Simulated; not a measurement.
# Ni2CSi2, PBE: a self-consistent calculation at fixed positions

Program: an electronic-structure code (development build), plane waves with its own PAW datasets. The cell is a known structure type with other elements put in, then strained and with its atoms displaced. It was generated, and needn't be a real material.

## Input

Lengths are in Å, energies in eV and positions fractional. Keys for the starting density, mixing and convergence are left out.

```yaml
crystal:
  lattice:
    - [-0.001805, 3.601888, -0.004179]
    - [3.696097, -0.001805, 0.054636]
    - [1.782576, 1.80498, -4.331184]
  atoms:
    - { symbol: Ni, position: [0.75369, 0.254583, 0.491982] }
    - { symbol: Ni, position: [0.246144, 0.75032, 0.501487] }
    - { symbol: C, position: [0.016718, 0.016103, 0.993771] }
    - { symbol: Si, position: [0.37903, 0.3712, 0.256218] }
    - { symbol: Si, position: [0.621928, 0.618943, 0.75324] }
kpoints:
  mp_grid: { grid: [5, 5, 4], shift: [0.5, 0.0, 0.0] }
magnetization:
  spin_polarized: false
scf:
  occupations: { method: fermi_dirac }
  lower_state_search: "off"
hamiltonian:
  pseudopotentials: { kind: paw }
  xc: pbe
basis:
  ecutwfc: 420
```

## Result

- Free energy: -13196.3627 eV per cell, -2639.2725 eV per atom (its zero depends on the PAW datasets)
- Energy extrapolated to zero smearing: -13196.3232 eV per cell
- Valence electrons: 48
- k-points at the start of the run: 51
- Spin: not polarised

Electrons near each atom are the smooth valence density's integral over a sphere (radii in Å: Ni 1.38, C 1.06, Si 1.40). The spheres may overlap, only waves up to 11 Å⁻¹ are summed, and the values aren't ionic charges.

| Atom | Electrons |
|---|---|
| Ni 1 | 18.55 |
| Ni 2 | 18.54 |
| C 3 | 3.12 |
| Si 4 | 4.53 |
| Si 5 | 4.34 |

Long-wave Fourier components of the smooth valence density, as its integral over the cell times exp(-iG·r), in electrons:

| h k l | d, Å | Re | Im |
|---|---|---|---|
| 0 0 1 | 4.355 | -28.2 | -0.53 |
| 0 1 0 | 3.438 | -0.05 | -0.32 |
| 0 1 1 | 3.366 | 0.00 | -0.15 |
| 1 0 1 | 3.331 | 0.70 | -0.08 |
| 1 0 0 | 3.326 | 1.09 | -0.25 |
| 1 -1 0 | 2.580 | -22.0 | -0.46 |
| 1 1 1 | 2.578 | -22.1 | -0.43 |
| 0 1 -1 | 2.316 | 3.02 | -0.21 |
| 1 0 2 | 2.263 | 1.00 | -0.09 |
| 1 0 -1 | 2.258 | 0.56 | -0.17 |
| 0 1 2 | 2.251 | 2.91 | 0.00 |
| 1 -1 1 | 2.242 | 24.2 | 0.88 |
| 1 1 0 | 2.237 | 24.2 | -0.60 |
| 1 1 2 | 2.200 | 23.8 | 0.42 |

This state isn't known to be the ground state.
